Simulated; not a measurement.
# Ag2S4Al2, HSE06: a self-consistent calculation at fixed positions

Program: an electronic-structure code (development build), plane waves with its own PAW datasets. The cell is a known structure type with other elements put in, at an estimated volume. It was generated, and needn't be a real material.

## Input

Lengths are in Å, energies in eV and positions fractional. Keys for the starting density, mixing and convergence are left out.

```yaml
crystal:
  lattice:
    - [0.0, 5.779474, 0.0]
    - [5.779474, 0.0, 0.0]
    - [2.889737, 2.889737, -5.215694]
  atoms:
    - { symbol: Ag, position: [0.0, 0.0, 0.0] }
    - { symbol: Ag, position: [0.75, 0.25, 0.5] }
    - { symbol: S, position: [0.375, 0.395, 0.75] }
    - { symbol: S, position: [0.605, 0.125, 0.25] }
    - { symbol: S, position: [0.875, 0.855, 0.75] }
    - { symbol: S, position: [0.145, 0.625, 0.25] }
    - { symbol: Al, position: [0.5, 0.5, 0.0] }
    - { symbol: Al, position: [0.25, 0.75, 0.5] }
kpoints:
  mp_grid: { grid: [2, 2, 2], shift: [0, 0, 0] }
magnetization:
  spin_polarized: false
scf:
  occupations: { method: fermi_dirac, width: 0.0702 }
hamiltonian:
  pseudopotentials: { kind: paw }
  xc: hse06
basis:
  ecutwfc: 420
```

## Result

The hybrid ran on the mesh above. Its free energy and density were then corrected to a 4×4×4 mesh, by adding the change that a PBE run showed between the two meshes.

- Free energy: -19880.1575 eV per cell, -2485.0197 eV per atom (its zero depends on the PAW datasets)
- Valence electrons: 68
- k-points at the start of the run: 4
- Spin: not polarised

Electrons near each atom are the smooth valence density's integral over a sphere (radii in Å: Ag 1.40, S 1.32, Al 1.40). The spheres may overlap, only waves up to 11 Å⁻¹ are summed, and the values aren't ionic charges.

| Atom | Electrons |
|---|---|
| Ag 1 | 18.15 |
| Ag 2 | 18.15 |
| S 3 | 5.46 |
| S 4 | 5.46 |
| S 5 | 5.46 |
| S 6 | 5.46 |
| Al 7 | 2.14 |
| Al 8 | 2.14 |

Long-wave Fourier components of the smooth valence density, as its integral over the cell times exp(-iG·r), in electrons:

| h k l | d, Å | Re | Im |
|---|---|---|---|
| 0 1 0 | 5.055 | 13.9 | -13.9 |
| 0 1 1 | 5.055 | 13.9 | 13.9 |
| 1 0 0 | 5.055 | 13.9 | 13.9 |
| 1 0 1 | 5.055 | 13.9 | -13.9 |
| 1 1 0 | 3.217 | 27.6 | 11.8 |
| 1 1 2 | 3.217 | 27.6 | -11.8 |
| 1 -1 1 | 3.217 | 27.6 | 11.8 |
| 1 -1 -1 | 3.217 | 27.6 | -11.8 |
| 0 1 2 | 2.979 | 12.8 | -12.8 |
| 0 1 -1 | 2.979 | 12.8 | 12.8 |
| 1 0 2 | 2.979 | 12.8 | 12.8 |
| 1 0 -1 | 2.979 | 12.8 | -12.8 |
| 0 2 1 | 2.890 | 15.7 | 0.00 |
| 2 0 1 | 2.890 | 15.7 | 0.00 |

This state isn't known to be the ground state.
